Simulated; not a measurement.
# Li6Tb2Bi4, PBE: a self-consistent calculation at fixed positions

Program: an electronic-structure code (development build), plane waves with its own PAW datasets. The cell is disordered. It was generated, and needn't be a real material.

## Input

Lengths are in Å, energies in eV and positions fractional. Keys for the starting density, mixing and convergence are left out.

```yaml
crystal:
  lattice:
    - [7.272369, 0.167874, -0.528586]
    - [0.327913, 6.927468, 0.382732]
    - [0.129518, -0.724044, 5.359326]
  atoms:
    - { symbol: Li, position: [0.108599, 0.272202, 0.067615] }
    - { symbol: Li, position: [0.625233, 0.39227, 0.584697] }
    - { symbol: Li, position: [0.599946, 0.079913, 0.930066] }
    - { symbol: Li, position: [0.861699, 0.563021, 0.08535] }
    - { symbol: Li, position: [0.969538, 0.838336, 0.834295] }
    - { symbol: Li, position: [0.642387, 0.770202, 0.625299] }
    - { symbol: Tb, position: [0.457596, 0.487623, 0.081836] }
    - { symbol: Tb, position: [0.884029, 0.013927, 0.346208] }
    - { symbol: Bi, position: [0.000155, 0.408586, 0.616047] }
    - { symbol: Bi, position: [0.287698, 0.106745, 0.62641] }
    - { symbol: Bi, position: [0.230038, 0.705963, 0.505575] }
    - { symbol: Bi, position: [0.295766, 0.918842, 0.087332] }
kpoints:
  mp_grid: { grid: [3, 3, 4], shift: [0.5, 0.5, 0.0] }
magnetization:
  spin_polarized: false
scf:
  occupations: { method: fermi_dirac }
  lower_state_search: "off"
hamiltonian:
  pseudopotentials: { kind: paw }
  xc: pbe
basis:
  ecutwfc: 420
```

## Result

- Free energy: -70690.1681 eV per cell, -5890.8473 eV per atom (its zero depends on the PAW datasets)
- Energy extrapolated to zero smearing: -70689.2440 eV per cell
- Valence electrons: 116
- k-points at the start of the run: 19
- Spin: not polarised

Electrons near each atom are the smooth valence density's integral over a sphere (radii in Å: Li 1.40, Tb 1.40, Bi 1.40). The spheres may overlap, only waves up to 11 Å⁻¹ are summed, and the values aren't ionic charges.

| Atom | Electrons |
|---|---|
| Li 1 | 2.80 |
| Li 2 | 2.66 |
| Li 3 | 2.75 |
| Li 4 | 2.61 |
| Li 5 | 2.83 |
| Li 6 | 2.61 |
| Tb 7 | 16.89 |
| Tb 8 | 16.91 |
| Bi 9 | 13.02 |
| Bi 10 | 13.06 |
| Bi 11 | 13.07 |
| Bi 12 | 13.07 |

Long-wave Fourier components of the smooth valence density, as its integral over the cell times exp(-iG·r), in electrons:

| h k l | d, Å | Re | Im |
|---|---|---|---|
| 1 0 0 | 7.270 | 5.03 | -25.3 |
| 0 1 0 | 6.911 | 6.29 | 1.30 |
| 0 0 1 | 5.387 | -10.3 | -6.14 |
| 1 1 0 | 5.173 | 17.7 | -5.81 |
| 1 -1 0 | 4.860 | 2.74 | 1.23 |
| 1 0 -1 | 4.427 | -30.0 | -3.53 |
| 0 1 -1 | 4.412 | -14.4 | 8.81 |
| 1 0 1 | 4.236 | -18.0 | 2.24 |
| 0 1 1 | 4.103 | -0.57 | -5.88 |
| 1 1 -1 | 3.908 | -3.57 | 23.0 |
| 1 -1 1 | 3.648 | 20.2 | -19.9 |
| 2 0 0 | 3.635 | -1.07 | 21.9 |
| 1 1 1 | 3.576 | 13.6 | -27.2 |
| 1 -1 -1 | 3.570 | 1.71 | 3.70 |

This state isn't known to be the ground state.
